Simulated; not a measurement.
# GeO4H4, a composed functional: a self-consistent calculation at fixed positions

Program: an electronic-structure code (development build), plane waves with its own PAW datasets. The system is an isolated atom, molecule or cluster in a periodic box.

## Input

Lengths are in Å, energies in eV and positions fractional. Keys for the starting density, mixing and convergence are left out.

```yaml
crystal:
  lattice:
    - [13.132775, 0.0, 0.0]
    - [0.0, 12.645028, 0.0]
    - [0.0, 0.0, 13.436285]
  atoms:
    - { symbol: Ge, position: [0.474279012, 0.532388629, 0.471118955] }
    - { symbol: O, position: [0.587442632, 0.581996971, 0.437839027] }
    - { symbol: H, position: [0.630842488, 0.539541541, 0.377795333] }
    - { symbol: O, position: [0.382199623, 0.616603254, 0.428976851] }
    - { symbol: H, position: [0.369157512, 0.613851311, 0.360818674] }
    - { symbol: O, position: [0.485314126, 0.540233521, 0.600576974] }
    - { symbol: H, position: [0.535729344, 0.493776248, 0.639181326] }
    - { symbol: O, position: [0.466767676, 0.422225038, 0.424185748] }
    - { symbol: H, position: [0.514830589, 0.383396746, 0.373659419] }
kpoints:
  mp_grid: { grid: [1, 1, 1], shift: [0.0, 0.0, 0.0] }
magnetization:
  spin_polarized: false
scf:
  occupations: { method: gaussian, width: 0.079 }
  lower_state_search: "off"
hamiltonian:
  pseudopotentials: { kind: paw }
  xc: { exchange: { slater: 0.22, pbe: 0.78 }, correlation: lda }
basis:
  ecutwfc: 420
```

## Result

- Free energy: -6651.2468 eV per cell, -739.0274 eV per atom (its zero depends on the PAW datasets)
- Energy extrapolated to zero smearing: -6651.2468 eV per cell
- Valence electrons: 42
- k-points at the start of the run: 1
- Spin: not polarised

Electrons near each atom are the smooth valence density's integral over a sphere (radii in Å: Ge 1.40, O 0.95, H 0.66). The spheres may overlap, only waves up to 11 Å⁻¹ are summed, and the values aren't ionic charges.

| Atom | Electrons |
|---|---|
| Ge 1 | 16.30 |
| O 2 | 5.84 |
| H 3 | 0.73 |
| O 4 | 5.97 |
| H 5 | 1.14 |
| O 6 | 5.85 |
| H 7 | 0.90 |
| O 8 | 6.06 |
| H 9 | 0.84 |

Long-wave Fourier components of the smooth valence density, as its integral over the cell times exp(-iG·r), in electrons:

| h k l | d, Å | Re | Im |
|---|---|---|---|
| 0 0 1 | 13.436 | -37.0 | -7.63 |
| 1 0 0 | 13.133 | -37.7 | -4.70 |
| 0 1 0 | 12.645 | -37.0 | 8.76 |
| 1 0 1 | 9.392 | 32.0 | 10.2 |
| 1 0 -1 | 9.392 | 34.6 | -1.86 |
| 0 1 1 | 9.208 | 34.0 | -1.92 |
| 0 1 -1 | 9.208 | 31.3 | -13.8 |
| 1 1 0 | 9.109 | 34.9 | -3.22 |
| 1 -1 0 | 9.109 | 32.2 | 10.5 |
| 1 1 1 | 7.540 | -30.5 | -2.24 |
| 1 1 -1 | 7.540 | -31.1 | 8.08 |
| 1 -1 1 | 7.540 | -27.1 | -13.7 |
| 1 -1 -1 | 7.540 | -29.9 | -5.24 |
| 0 0 2 | 6.718 | 24.5 | 13.8 |

This state isn't known to be the ground state.
